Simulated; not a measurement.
# SnP, r2SCAN: a self-consistent calculation at fixed positions

Program: an electronic-structure code (development build), plane waves with its own PAW datasets. The cell is a known structure type with other elements put in, at an estimated volume. It was generated, and needn't be a real material.

## Input

Lengths are in Å, energies in eV and positions fractional. Keys for the starting density, mixing and convergence are left out.

```yaml
crystal:
  lattice:
    - [0.0, 2.743501, 2.743501]
    - [2.743501, 0.0, 2.743501]
    - [2.743501, 2.743501, 0.0]
  atoms:
    - { symbol: Sn, position: [0.0, 0.0, 0.0] }
    - { symbol: P, position: [0.5, 0.5, 0.5] }
kpoints:
  mp_grid: { grid: [6, 6, 6], shift: [0.0, 0.0, 0.0] }
magnetization:
  spin_polarized: false
scf:
  occupations: { method: fermi_dirac }
  lower_state_search: "off"
hamiltonian:
  pseudopotentials: { kind: paw }
  xc: r2scan
basis:
  ecutwfc: 500
```

## Result

- Free energy: -6797.7722 eV per cell, -3398.8861 eV per atom (its zero depends on the PAW datasets)
- Energy extrapolated to zero smearing: -6797.7560 eV per cell
- Valence electrons: 19
- k-points at the start of the run: 16
- Spin: not polarised

Electrons near each atom are the smooth valence density's integral over a sphere (radii in Å: Sn 1.40, P 1.39). The spheres may overlap, only waves up to 11 Å⁻¹ are summed, and the values aren't ionic charges.

| Atom | Electrons |
|---|---|
| Sn 1 | 12.22 |
| P 2 | 4.54 |

Long-wave Fourier components of the smooth valence density, as its integral over the cell times exp(-iG·r), in electrons:

| h k l | d, Å | Re | Im |
|---|---|---|---|
| 0 0 1 | 3.168 | 6.49 | 0.00 |
| 0 1 0 | 3.168 | 6.49 | 0.00 |
| 1 0 0 | 3.168 | 6.49 | 0.00 |
| 1 1 1 | 3.168 | 6.49 | 0.00 |
| 0 1 1 | 2.744 | 8.93 | 0.00 |
| 1 0 1 | 2.744 | 8.93 | 0.00 |
| 1 1 0 | 2.744 | 8.93 | 0.00 |
| 0 1 -1 | 1.940 | 5.20 | 0.00 |
| 1 0 -1 | 1.940 | 5.20 | 0.00 |
| 1 1 2 | 1.940 | 5.20 | 0.00 |
| 1 2 1 | 1.940 | 5.20 | 0.00 |
| 1 -1 0 | 1.940 | 5.20 | 0.00 |
| 2 1 1 | 1.940 | 5.20 | 0.00 |
| 0 1 2 | 1.654 | 4.06 | 0.00 |

This state isn't known to be the ground state.
